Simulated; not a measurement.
# B6Th, a composed functional: a self-consistent calculation at fixed positions

Program: an electronic-structure code (development build), plane waves with its own PAW datasets. The cell is strained, with displaced atoms. It was generated, and needn't be a real material.

## Input

Lengths are in Å, energies in eV and positions fractional. Keys for the starting density, mixing and convergence are left out.

```yaml
crystal:
  lattice:
    - [4.107644, -0.01194, -0.000876]
    - [-0.01194, 4.119337, 0.006223]
    - [-0.000876, 0.006223, 4.120962]
  atoms:
    - { symbol: B, position: [0.173367, 0.518958, 0.498477] }
    - { symbol: B, position: [0.497865, 0.182894, 0.530299] }
    - { symbol: B, position: [0.810483, 0.516171, 0.487213] }
    - { symbol: B, position: [0.510246, 0.825484, 0.497755] }
    - { symbol: B, position: [0.490427, 0.494789, 0.184485] }
    - { symbol: B, position: [0.51538, 0.506811, 0.806535] }
    - { symbol: Th, position: [0.015498, 0.000937, 0.982925] }
kpoints:
  mp_grid: { grid: [5, 5, 5], shift: [0.5, 0.0, 0.0] }
magnetization:
  spin_polarized: false
scf:
  occupations: { method: fermi_dirac, width: 0.0105 }
  lower_state_search: "off"
hamiltonian:
  pseudopotentials: { kind: paw }
  xc: { exchange: { pbe: 0.73, rpw86: 0.27 }, correlation: pbe }
basis:
  ecutwfc: 420
```

## Result

- Free energy: -14201.8539 eV per cell, -2028.8363 eV per atom (its zero depends on the PAW datasets)
- Energy extrapolated to zero smearing: -14201.8535 eV per cell
- Valence electrons: 30
- k-points at the start of the run: 63
- Spin: not polarised

Electrons near each atom are the smooth valence density's integral over a sphere (radii in Å: B 1.15, Th 1.40). The spheres may overlap, only waves up to 11 Å⁻¹ are summed, and the values aren't ionic charges.

| Atom | Electrons |
|---|---|
| B 1 | 3.52 |
| B 2 | 3.57 |
| B 3 | 3.67 |
| B 4 | 3.63 |
| B 5 | 3.47 |
| B 6 | 3.59 |
| Th 7 | 8.55 |

Long-wave Fourier components of the smooth valence density, as its integral over the cell times exp(-iG·r), in electrons:

| h k l | d, Å | Re | Im |
|---|---|---|---|
| 0 0 1 | 4.121 | -0.27 | 0.92 |
| 0 1 0 | 4.119 | 0.01 | 0.39 |
| 1 0 0 | 4.108 | -0.13 | -0.36 |
| 0 1 1 | 2.918 | 4.20 | 0.28 |
| 1 -1 0 | 2.917 | 3.97 | -0.60 |
| 1 0 -1 | 2.910 | 4.04 | -0.54 |
| 0 1 -1 | 2.909 | 3.81 | -0.92 |
| 1 0 1 | 2.909 | 3.90 | -0.43 |
| 1 1 0 | 2.900 | 3.71 | -0.31 |
| 1 -1 -1 | 2.384 | 4.28 | -0.29 |
| 1 -1 1 | 2.378 | 4.69 | 0.15 |
| 1 1 1 | 2.374 | 4.56 | -0.07 |
| 1 1 -1 | 2.370 | 4.55 | -0.51 |
| 0 0 2 | 2.061 | 2.78 | 0.09 |

This state isn't known to be the ground state.
